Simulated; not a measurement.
# Te6Si4, BLYP with spin-orbit coupling: a self-consistent calculation at fixed positions

Program: an electronic-structure code (development build), plane waves with its own PAW datasets. The cell is a known structure type with other elements put in, at an estimated volume. It was generated, and needn't be a real material.

## Input

Lengths are in Å, energies in eV and positions fractional. Keys for the starting density, mixing and convergence are left out.

```yaml
crystal:
  lattice:
    - [-6.951048, 0.0, 0.0]
    - [2.161828, -6.606324, 0.0]
    - [3.475524, 0.0, 6.079557]
  atoms:
    - { symbol: Te, position: [0.8983, 0.8927, 0.5144] }
    - { symbol: Te, position: [0.3839, 0.3927, 0.4856] }
    - { symbol: Te, position: [0.586, 0.8884, 0.8364] }
    - { symbol: Te, position: [0.7496, 0.3884, 0.1636] }
    - { symbol: Si, position: [0.2733, 0.0033, 0.4864] }
    - { symbol: Si, position: [0.7869, 0.5033, 0.5136] }
    - { symbol: Si, position: [0.5798, 0.0, 0.1596] }
    - { symbol: Si, position: [0.4202, 0.5, 0.8404] }
    - { symbol: Te, position: [0.2105, 0.8632, 0.1586] }
    - { symbol: Te, position: [0.0519, 0.3632, 0.8414] }
kpoints:
  mp_grid: { grid: [3, 3, 3], shift: [0.0, 0.0, 0.5] }
magnetization:
  noncollinear: true
  spin_orbit: true
scf:
  occupations: { method: fermi_dirac }
hamiltonian:
  pseudopotentials: { kind: paw_fr }
  xc: blyp
basis:
  ecutwfc: 420
```

## Result

- Free energy: -44552.8909 eV per cell, -4455.2891 eV per atom (its zero depends on the PAW datasets)
- Energy extrapolated to zero smearing: -44552.7709 eV per cell
- Valence electrons: 112
- k-points at the start of the run: 10
- Spin: spinor wavefunctions, with every site's spin moment under 0.01 μB

Electrons near each atom are the smooth valence density's integral over a sphere (radii in Å: Te 1.40, Si 1.40). The spheres may overlap, only waves up to 11 Å⁻¹ are summed, and the values aren't ionic charges.

| Atom | Electrons |
|---|---|
| Te 1 | 14.24 |
| Te 2 | 14.24 |
| Te 3 | 14.25 |
| Te 4 | 14.25 |
| Si 5 | 3.47 |
| Si 6 | 3.47 |
| Si 7 | 3.46 |
| Si 8 | 3.46 |
| Te 9 | 14.28 |
| Te 10 | 14.28 |

Long-wave Fourier components of the smooth valence density, as its integral over the cell times exp(-iG·r), in electrons:

| h k l | d, Å | Re | Im |
|---|---|---|---|
| 0 0 1 | 6.080 | -0.82 | 0.00 |
| 1 0 0 | 5.805 | 0.74 | 1.97 |
| 1 0 -1 | 5.805 | 0.74 | 1.97 |
| 1 -1 0 | 5.107 | 0.19 | 1.49 |
| 1 -1 -1 | 5.107 | -0.19 | -1.49 |
| 0 1 1 | 4.473 | 0.73 | 0.25 |
| 0 1 -1 | 4.473 | -0.73 | -0.25 |
| 1 1 0 | 3.868 | 0.56 | -0.95 |
| 1 1 -1 | 3.868 | -0.56 | 0.95 |
| 1 0 1 | 3.455 | -1.58 | 1.66 |
| 1 0 -2 | 3.455 | -1.58 | 1.66 |
| 2 0 -1 | 3.303 | -10.9 | -58.8 |
| 0 2 0 | 3.303 | 10.4 | 59.9 |
| 1 -1 1 | 3.289 | -59.8 | 11.2 |

This state isn't known to be the ground state.
